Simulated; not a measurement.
# NbKO3, B3LYP: a self-consistent calculation at fixed positions

Program: an electronic-structure code (development build), plane waves with its own PAW datasets. The cell matches entry 2310011 of the Crystallography Open Database, at 1.049 times its volume per atom.

## Input

Lengths are in Å, energies in eV and positions fractional. Keys for the starting density, mixing and convergence are left out.

```yaml
crystal:
  lattice:
    - [-2.89401406, 0.0, 2.90569781]
    - [0.0, -4.03444966, 0.0]
    - [2.89401406, 0.0, 2.90569781]
  atoms:
    - { symbol: Nb, position: [0.0, 0.0, 0.0], spin: 1.0 }
    - { symbol: K, position: [0.517, 0.5, 0.517] }
    - { symbol: O, position: [0.021, 0.5, 0.021] }
    - { symbol: O, position: [0.031, 0.0, 0.539] }
    - { symbol: O, position: [0.539, 0.0, 0.031] }
kpoints:
  mp_grid: { grid: [3, 3, 3], shift: [0, 0, 0] }
magnetization:
  spin_polarized: true
scf:
  occupations: { method: fermi_dirac }
hamiltonian:
  pseudopotentials: { kind: paw }
  xc: b3lyp
basis:
  ecutwfc: 420
```

## Result

The hybrid ran on the mesh above. Its free energy and density were then corrected to a 5×5×5 mesh, by adding the change that a BLYP run showed between the two meshes.

- Free energy: -7821.6350 eV per cell, -1564.3270 eV per atom (its zero depends on the PAW datasets)
- Valence electrons: 40
- k-points at the start of the run: 8
- Spin: collinear, with every site's spin moment under 0.01 μB

Electrons near each atom are the smooth valence density's integral over a sphere (radii in Å: Nb 1.40, K 1.40, O 0.95). The spheres may overlap, only waves up to 11 Å⁻¹ are summed, and the values aren't ionic charges.

| Atom | Electrons |
|---|---|
| Nb 1 | 11.76 |
| K 2 | 7.90 |
| O 3 | 5.77 |
| O 4 | 5.77 |
| O 5 | 5.77 |

Long-wave Fourier components of the smooth valence density, as its integral over the cell times exp(-iG·r), in electrons:

| h k l | d, Å | Re | Im |
|---|---|---|---|
| 0 0 1 | 4.101 | 7.48 | 0.28 |
| 1 0 0 | 4.101 | 7.48 | 0.28 |
| 0 1 0 | 4.034 | 7.34 | 0.00 |
| 1 0 1 | 2.906 | 7.38 | 1.68 |
| 1 0 -1 | 2.894 | 6.74 | 0.00 |
| 0 1 1 | 2.876 | 6.73 | 0.33 |
| 0 1 -1 | 2.876 | 6.73 | -0.33 |
| 1 1 0 | 2.876 | 6.73 | 0.33 |
| 1 -1 0 | 2.876 | 6.73 | 0.33 |
| 1 1 1 | 2.358 | -9.21 | 5.03 |
| 1 -1 1 | 2.358 | -9.21 | 5.03 |
| 1 1 -1 | 2.352 | -10.1 | 0.00 |
| 1 -1 -1 | 2.352 | -10.1 | 0.00 |
| 0 0 2 | 2.050 | 15.7 | -4.22 |

This state isn't known to be the ground state.
